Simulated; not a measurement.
# Tl4Ca2O7F, PBE: a self-consistent calculation at fixed positions

Program: an electronic-structure code (development build), plane waves with its own PAW datasets. The cell is a crystal's, with a point defect. It was generated, and needn't be a real material.

## Input

Lengths are in Å, energies in eV and positions fractional. Keys for the starting density, mixing and convergence are left out.

```yaml
crystal:
  lattice:
    - [3.428865, -0.008601, -0.003688]
    - [1.728687, -5.60311, 0.066758]
    - [0.011621, 0.130444, -10.743065]
  atoms:
    - { symbol: Tl, position: [0.361839, 0.266324, 0.927356] }
    - { symbol: Tl, position: [0.640255, 0.732029, 0.427035] }
    - { symbol: Tl, position: [0.621902, 0.733339, 0.07275] }
    - { symbol: Tl, position: [0.358662, 0.267152, 0.57419] }
    - { symbol: Ca, position: [0.105167, 0.784806, 0.751446] }
    - { symbol: Ca, position: [0.882181, 0.214125, 0.24716] }
    - { symbol: O, position: [0.297739, 0.427683, 0.367982] }
    - { symbol: F, position: [0.721635, 0.567951, 0.873798] }
    - { symbol: O, position: [0.70593, 0.57539, 0.626136] }
    - { symbol: O, position: [0.28804, 0.435575, 0.127396] }
    - { symbol: O, position: [0.999825, 0.994143, 0.996838] }
    - { symbol: O, position: [0.99473, 0.00884, 0.500624] }
    - { symbol: O, position: [0.462552, 0.078378, 0.747307] }
    - { symbol: O, position: [0.538139, 0.923827, 0.246122] }
kpoints:
  mp_grid: { grid: [6, 3, 2], shift: [0.0, 0.5, 0.5] }
magnetization:
  spin_polarized: false
scf:
  occupations: { method: fermi_dirac }
  lower_state_search: "off"
hamiltonian:
  pseudopotentials: { kind: paw }
  xc: pbe
basis:
  ecutwfc: 420
```

## Result

- Free energy: -54189.6046 eV per cell, -3870.6860 eV per atom (its zero depends on the PAW datasets)
- Energy extrapolated to zero smearing: -54189.5672 eV per cell
- Valence electrons: 121
- k-points at the start of the run: 18
- Spin: not polarised

Electrons near each atom are the smooth valence density's integral over a sphere (radii in Å: Tl 1.40, Ca 1.40, O 0.95, F 0.96). The spheres may overlap, only waves up to 11 Å⁻¹ are summed, and the values aren't ionic charges.

| Atom | Electrons |
|---|---|
| Tl 1 | 11.26 |
| Tl 2 | 11.16 |
| Tl 3 | 11.25 |
| Tl 4 | 11.21 |
| Ca 5 | 8.48 |
| Ca 6 | 8.52 |
| O 7 | 5.51 |
| F 8 | 6.70 |
| O 9 | 5.54 |
| O 10 | 5.51 |
| O 11 | 5.53 |
| O 12 | 5.53 |
| O 13 | 5.62 |
| O 14 | 5.62 |

Long-wave Fourier components of the smooth valence density, as its integral over the cell times exp(-iG·r), in electrons:

| h k l | d, Å | Re | Im |
|---|---|---|---|
| 0 0 1 | 10.741 | 1.12 | 0.69 |
| 0 1 0 | 5.598 | -0.88 | 0.39 |
| 0 0 2 | 5.370 | 8.22 | 0.36 |
| 0 1 -1 | 5.014 | -1.27 | 1.04 |
| 0 1 1 | 4.915 | 0.00 | 0.42 |
| 0 1 -2 | 3.923 | -3.12 | 1.30 |
| 0 1 2 | 3.829 | -3.73 | -0.83 |
| 0 0 3 | 3.580 | -0.71 | 1.55 |
| 1 1 0 | 3.283 | -14.2 | -0.83 |
| 1 0 0 | 3.274 | -15.1 | 1.06 |
| 1 1 -1 | 3.144 | 5.18 | 0.37 |
| 1 0 1 | 3.140 | 5.43 | 0.88 |
| 1 1 1 | 3.135 | -4.62 | -1.73 |
| 1 0 -1 | 3.123 | -5.83 | -0.71 |

This state isn't known to be the ground state.
